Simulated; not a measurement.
# YPrRb2S4, BLYP: a self-consistent calculation at fixed positions

Program: an electronic-structure code (development build), plane waves with its own PAW datasets. The cell is a crystal's, with a point defect. It was generated, and needn't be a real material.

## Input

Lengths are in Å, energies in eV and positions fractional. Keys for the starting density, mixing and convergence are left out.

```yaml
crystal:
  lattice:
    - [6.066596, 3.511892, 0.007883]
    - [-2.020136, 3.50832, -0.000956]
    - [2.030514, 1.173355, 7.623886]
  atoms:
    - { symbol: "Y", position: [0.005695, 0.47055, 0.506151] }
    - { symbol: Pr, position: [0.492685, 0.986553, 0.519885] }
    - { symbol: Rb, position: [0.991947, 0.041728, 0.021271] }
    - { symbol: Rb, position: [0.497294, 0.462045, 0.992093] }
    - { symbol: S, position: [0.245014, 0.492458, 0.696638] }
    - { symbol: S, position: [0.765403, 0.968071, 0.688136] }
    - { symbol: S, position: [0.243601, 0.92969, 0.303731] }
    - { symbol: S, position: [0.729301, 0.50274, 0.313313] }
kpoints:
  mp_grid: { grid: [3, 5, 3], shift: [0.5, 0.5, 0.5] }
magnetization:
  spin_polarized: false
scf:
  occupations: { method: fermi_dirac, width: 0.085 }
  lower_state_search: "off"
hamiltonian:
  pseudopotentials: { kind: paw }
  xc: blyp
basis:
  ecutwfc: 420
```

## Result

- Free energy: -21015.2940 eV per cell, -2626.9118 eV per atom (its zero depends on the PAW datasets)
- Energy extrapolated to zero smearing: -21015.0951 eV per cell
- Valence electrons: 66
- k-points at the start of the run: 23
- Spin: not polarised

Electrons near each atom are the smooth valence density's integral over a sphere (radii in Å: Y 1.40, Pr 1.40, Rb 1.40, S 1.32). The spheres may overlap, only waves up to 11 Å⁻¹ are summed, and the values aren't ionic charges.

| Atom | Electrons |
|---|---|
| Y 1 | 8.87 |
| Pr 2 | 10.49 |
| Rb 3 | 7.49 |
| Rb 4 | 7.48 |
| S 5 | 5.49 |
| S 6 | 5.47 |
| S 7 | 5.41 |
| S 8 | 5.41 |

Long-wave Fourier components of the smooth valence density, as its integral over the cell times exp(-iG·r), in electrons:

| h k l | d, Å | Re | Im |
|---|---|---|---|
| 0 0 1 | 7.621 | -12.9 | 1.07 |
| 1 0 0 | 6.698 | -1.33 | -0.61 |
| 1 0 1 | 5.982 | 1.36 | -0.70 |
| 1 0 -1 | 4.425 | 0.85 | 1.40 |
| 0 1 0 | 4.048 | 0.54 | -1.00 |
| 1 0 2 | 3.834 | -1.02 | -0.99 |
| 0 0 2 | 3.811 | 12.9 | -3.17 |
| 0 1 -1 | 3.576 | -1.52 | -2.54 |
| 0 1 1 | 3.575 | 0.20 | -2.84 |
| 1 1 0 | 3.468 | -1.68 | -1.16 |
| 2 0 1 | 3.466 | 0.49 | 1.33 |
| 1 -1 0 | 3.461 | -2.87 | 2.18 |
| 1 1 1 | 3.355 | 9.23 | -1.91 |
| 1 -1 1 | 3.350 | 9.62 | -0.85 |

This state isn't known to be the ground state.
